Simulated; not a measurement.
# Ga2B2O6, PBE: a self-consistent calculation at fixed positions

Program: an electronic-structure code (development build), plane waves with its own PAW datasets. The cell is strained, with displaced atoms. It was generated, and needn't be a real material.

## Input

Lengths are in Å, energies in eV and positions fractional. Keys for the starting density, mixing and convergence are left out.

```yaml
crystal:
  lattice:
    - [2.31517, 3.998982, 0.001551]
    - [-2.292711, 3.986015, 0.00789]
    - [-0.014047, -2.656024, 4.786078]
  atoms:
    - { symbol: Ga, position: [0.017567, 0.978741, 0.989276] }
    - { symbol: Ga, position: [0.482894, 0.491025, 0.463768] }
    - { symbol: B, position: [0.256368, 0.251928, 0.733882] }
    - { symbol: B, position: [0.741219, 0.741758, 0.258039] }
    - { symbol: O, position: [0.592547, 0.218025, 0.746141] }
    - { symbol: O, position: [0.933311, 0.549834, 0.763964] }
    - { symbol: O, position: [0.230875, 0.99441, 0.759621] }
    - { symbol: O, position: [0.453461, 0.735157, 0.272505] }
    - { symbol: O, position: [0.034216, 0.459142, 0.247202] }
    - { symbol: O, position: [0.759463, 0.041167, 0.265156] }
kpoints:
  mp_grid: { grid: [5, 5, 4], shift: [0.5, 0.0, 0.0] }
magnetization:
  spin_polarized: false
scf:
  occupations: { method: fermi_dirac }
  lower_state_search: "off"
hamiltonian:
  pseudopotentials: { kind: paw }
  xc: pbe
basis:
  ecutwfc: 420
```

## Result

- Free energy: -11286.8857 eV per cell, -1128.6886 eV per atom (its zero depends on the PAW datasets)
- Energy extrapolated to zero smearing: -11286.8857 eV per cell
- Valence electrons: 68
- k-points at the start of the run: 51
- Spin: not polarised

Electrons near each atom are the smooth valence density's integral over a sphere (radii in Å: Ga 1.40, B 1.15, O 0.95). The spheres may overlap, only waves up to 11 Å⁻¹ are summed, and the values aren't ionic charges.

| Atom | Electrons |
|---|---|
| Ga 1 | 12.62 |
| Ga 2 | 12.94 |
| B 3 | 5.04 |
| B 4 | 5.40 |
| O 5 | 5.85 |
| O 6 | 5.84 |
| O 7 | 5.96 |
| O 8 | 5.99 |
| O 9 | 5.97 |
| O 10 | 5.90 |

Long-wave Fourier components of the smooth valence density, as its integral over the cell times exp(-iG·r), in electrons:

| h k l | d, Å | Re | Im |
|---|---|---|---|
| 0 0 1 | 4.789 | -0.55 | -1.59 |
| 1 0 0 | 3.853 | 1.27 | 0.21 |
| 1 1 -1 | 3.844 | -1.29 | 0.71 |
| 0 1 0 | 3.840 | 0.63 | -0.02 |
| 1 0 -1 | 3.497 | 14.8 | -3.79 |
| 1 1 0 | 3.493 | 12.4 | 0.84 |
| 0 1 -1 | 3.477 | 10.1 | -3.04 |
| 0 1 1 | 2.672 | 22.3 | 5.30 |
| 1 0 1 | 2.671 | 21.5 | 2.48 |
| 1 1 -2 | 2.667 | 20.4 | -2.81 |
| 0 0 2 | 2.395 | -9.05 | 7.10 |
| 1 0 -2 | 2.335 | -0.44 | -0.58 |
| 1 1 1 | 2.335 | 0.41 | -3.00 |
| 0 1 -2 | 2.326 | 1.57 | 3.18 |

This state isn't known to be the ground state.
